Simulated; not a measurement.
# SrAs4Rh6, r2SCAN: a self-consistent calculation at fixed positions

Program: an electronic-structure code (development build), plane waves with its own PAW datasets. The cell is strained, with displaced atoms. It was generated, and needn't be a real material.

## Input

Lengths are in Å, energies in eV and positions fractional. Keys for the starting density, mixing and convergence are left out.

```yaml
crystal:
  lattice:
    - [7.188141, 0.017473, -0.073784]
    - [-3.578938, 6.132554, 0.014827]
    - [-0.039101, -0.013502, 3.785337]
  atoms:
    - { symbol: Sr, position: [0.999366, 0.009203, 0.003906] }
    - { symbol: As, position: [0.818734, 0.174605, 0.505863] }
    - { symbol: As, position: [0.394366, 0.189651, 0.523187] }
    - { symbol: As, position: [0.805692, 0.634742, 0.488] }
    - { symbol: Rh, position: [0.55727, 0.472695, 0.988764] }
    - { symbol: Rh, position: [0.943849, 0.490794, 0.011256] }
    - { symbol: Rh, position: [0.525121, 0.064278, 0.006443] }
    - { symbol: As, position: [0.332576, 0.666382, 0.013345] }
    - { symbol: Rh, position: [0.205687, 0.809694, 0.483321] }
    - { symbol: Rh, position: [0.592363, 0.788589, 0.487896] }
    - { symbol: Rh, position: [0.19697, 0.391738, 0.497095] }
kpoints:
  mp_grid: { grid: [3, 3, 5], shift: [0.0, 0.0, 0.5] }
magnetization:
  spin_polarized: false
scf:
  occupations: { method: fermi_dirac }
  lower_state_search: "off"
hamiltonian:
  pseudopotentials: { kind: paw }
  xc: r2scan
basis:
  ecutwfc: 500
```

## Result

- Free energy: -61511.5567 eV per cell, -5591.9597 eV per atom (its zero depends on the PAW datasets)
- Energy extrapolated to zero smearing: -61511.4725 eV per cell
- Valence electrons: 172
- k-points at the start of the run: 23
- Spin: not polarised

Electrons near each atom are the smooth valence density's integral over a sphere (radii in Å: Sr 1.40, As 1.40, Rh 1.40). The spheres may overlap, only waves up to 11 Å⁻¹ are summed, and the values aren't ionic charges.

| Atom | Electrons |
|---|---|
| Sr 1 | 8.28 |
| As 2 | 14.49 |
| As 3 | 14.61 |
| As 4 | 14.68 |
| Rh 5 | 16.55 |
| Rh 6 | 16.43 |
| Rh 7 | 16.53 |
| As 8 | 14.76 |
| Rh 9 | 16.62 |
| Rh 10 | 16.72 |
| Rh 11 | 16.57 |

Long-wave Fourier components of the smooth valence density, as its integral over the cell times exp(-iG·r), in electrons:

| h k l | d, Å | Re | Im |
|---|---|---|---|
| 1 0 0 | 6.216 | -17.3 | -2.70 |
| 1 -1 0 | 6.190 | -14.8 | 1.51 |
| 0 1 0 | 6.141 | -15.1 | 6.60 |
| 0 0 1 | 3.785 | -16.9 | -2.93 |
| 2 -1 0 | 3.594 | -4.73 | 8.95 |
| 1 1 0 | 3.565 | -8.85 | -1.94 |
| 1 -2 0 | 3.550 | -9.94 | 2.21 |
| 1 0 -1 | 3.264 | -8.37 | 4.90 |
| 1 -1 -1 | 3.249 | -14.1 | -8.78 |
| 0 1 -1 | 3.232 | -16.9 | -2.20 |
| 0 1 1 | 3.212 | -7.22 | -0.82 |
| 1 -1 1 | 3.209 | -10.9 | -3.44 |
| 1 0 1 | 3.202 | -8.77 | 1.32 |
| 2 0 0 | 3.108 | 1.07 | 6.79 |

This state isn't known to be the ground state.
